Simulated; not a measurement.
# SnTmAu, a composed functional: a self-consistent calculation at fixed positions

Program: an electronic-structure code (development build), plane waves with its own PAW datasets. The cell is a known structure type with other elements put in, at an estimated volume. It was generated, and needn't be a real material.

## Input

Lengths are in Å, energies in eV and positions fractional. Keys for the starting density, mixing and convergence are left out.

```yaml
crystal:
  lattice:
    - [0.0, 3.315216, 3.315216]
    - [3.315216, 0.0, 3.315216]
    - [3.315216, 3.315216, 0.0]
  atoms:
    - { symbol: Sn, position: [0.0, 0.0, 0.0] }
    - { symbol: Tm, position: [0.5, 0.5, 0.5] }
    - { symbol: Au, position: [0.25, 0.25, 0.25] }
kpoints:
  mp_grid: { grid: [5, 5, 5], shift: [0.0, 0.0, 0.0] }
magnetization:
  spin_polarized: false
scf:
  occupations: { method: fermi_dirac, width: 0.0585 }
  lower_state_search: "off"
hamiltonian:
  pseudopotentials: { kind: paw }
  xc: { exchange: { rpw86: 0.49, pbe: 0.51 }, correlation: lda }
basis:
  ecutwfc: 420
```

## Result

- Free energy: -32413.5191 eV per cell, -10804.5064 eV per atom (its zero depends on the PAW datasets)
- Energy extrapolated to zero smearing: -32413.4194 eV per cell
- Valence electrons: 56
- k-points at the start of the run: 10
- Spin: not polarised

Electrons near each atom are the smooth valence density's integral over a sphere (radii in Å: Sn 1.40, Tm 1.40, Au 1.40). The spheres may overlap, only waves up to 11 Å⁻¹ are summed, and the values aren't ionic charges.

| Atom | Electrons |
|---|---|
| Sn 1 | 12.35 |
| Tm 2 | 20.98 |
| Au 3 | 18.05 |

Long-wave Fourier components of the smooth valence density, as its integral over the cell times exp(-iG·r), in electrons:

| h k l | d, Å | Re | Im |
|---|---|---|---|
| 1 1 1 | 3.828 | -7.99 | 14.1 |
| 0 0 1 | 3.828 | -7.99 | -14.1 |
| 0 1 0 | 3.828 | -7.99 | -14.1 |
| 1 0 0 | 3.828 | -7.99 | -14.1 |
| 0 1 1 | 3.315 | 12.8 | 0.00 |
| 1 0 1 | 3.315 | 12.8 | 0.00 |
| 1 1 0 | 3.315 | 12.8 | 0.00 |
| 1 1 2 | 2.344 | 28.7 | 0.00 |
| 1 2 1 | 2.344 | 28.7 | 0.00 |
| 1 -1 0 | 2.344 | 28.7 | 0.00 |
| 2 1 1 | 2.344 | 28.7 | 0.00 |
| 0 1 -1 | 2.344 | 28.7 | 0.00 |
| 1 0 -1 | 2.344 | 28.7 | 0.00 |
| 1 2 2 | 1.999 | -6.48 | -6.94 |

This state isn't known to be the ground state.
